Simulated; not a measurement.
# Ge2Lu2Au2, r2SCAN0: a self-consistent calculation at fixed positions

Program: an electronic-structure code (development build), plane waves with its own PAW datasets. The cell matches entry 1510166 of the Crystallography Open Database, at 0.981 times its volume per atom.

## Input

Lengths are in Å, energies in eV and positions fractional. Keys for the starting density, mixing and convergence are left out.

```yaml
crystal:
  lattice:
    - [4.349103, 0.0, 0.0]
    - [-2.174552, 3.766438, 0.0]
    - [0.0, 0.0, 7.067653]
  atoms:
    - { symbol: Ge, position: [0.3333, 0.6667, 0.2886] }
    - { symbol: Ge, position: [0.6666, 0.3333, 0.7886] }
    - { symbol: Lu, position: [0.0, 0.0, 0.9941] }
    - { symbol: Lu, position: [0.0, 0.0, 0.4941] }
    - { symbol: Au, position: [0.3333, 0.6667, 0.7] }
    - { symbol: Au, position: [0.6666, 0.3333, 0.2] }
kpoints:
  mp_grid: { grid: [3, 3, 2], shift: [0, 0, 0] }
magnetization:
  spin_polarized: false
scf:
  occupations: { method: cold, width: 0.0335 }
hamiltonian:
  pseudopotentials: { kind: paw }
  xc: r2scan0
basis:
  ecutwfc: 500
```

## Result

The hybrid ran on the mesh above. Its free energy and density were then corrected to a 5×5×3 mesh, by adding the change that an r2SCAN run showed between the two meshes.

- Free energy: -64408.1836 eV per cell, -10734.6973 eV per atom (its zero depends on the PAW datasets)
- Valence electrons: 116
- k-points at the start of the run: 8
- Spin: not polarised

Electrons near each atom are the smooth valence density's integral over a sphere (radii in Å: Ge 1.40, Lu 1.40, Au 1.40). The spheres may overlap, only waves up to 11 Å⁻¹ are summed, and the values aren't ionic charges.

| Atom | Electrons |
|---|---|
| Ge 1 | 13.19 |
| Ge 2 | 13.19 |
| Lu 3 | 22.83 |
| Lu 4 | 22.83 |
| Au 5 | 18.14 |
| Au 6 | 18.14 |

Long-wave Fourier components of the smooth valence density, as its integral over the cell times exp(-iG·r), in electrons:

| h k l | d, Å | Re | Im |
|---|---|---|---|
| 0 1 0 | 3.766 | 13.7 | 0.00 |
| 1 0 0 | 3.766 | 13.7 | -0.01 |
| 1 -1 0 | 3.766 | 13.7 | -0.01 |
| 0 0 2 | 3.534 | -2.94 | -3.00 |
| 0 1 1 | 3.324 | -3.79 | -11.2 |
| 0 1 -1 | 3.324 | 3.79 | -11.2 |
| 1 0 1 | 3.324 | 3.79 | 11.2 |
| 1 0 -1 | 3.324 | -3.79 | 11.2 |
| 1 -1 1 | 3.324 | -3.79 | -11.2 |
| 1 -1 -1 | 3.324 | 3.79 | -11.2 |
| 0 1 2 | 2.577 | 46.9 | 4.04 |
| 0 1 -2 | 2.577 | 46.9 | -4.04 |
| 1 0 2 | 2.577 | 46.9 | 4.05 |
| 1 0 -2 | 2.577 | 46.9 | -4.04 |

This state isn't known to be the ground state.
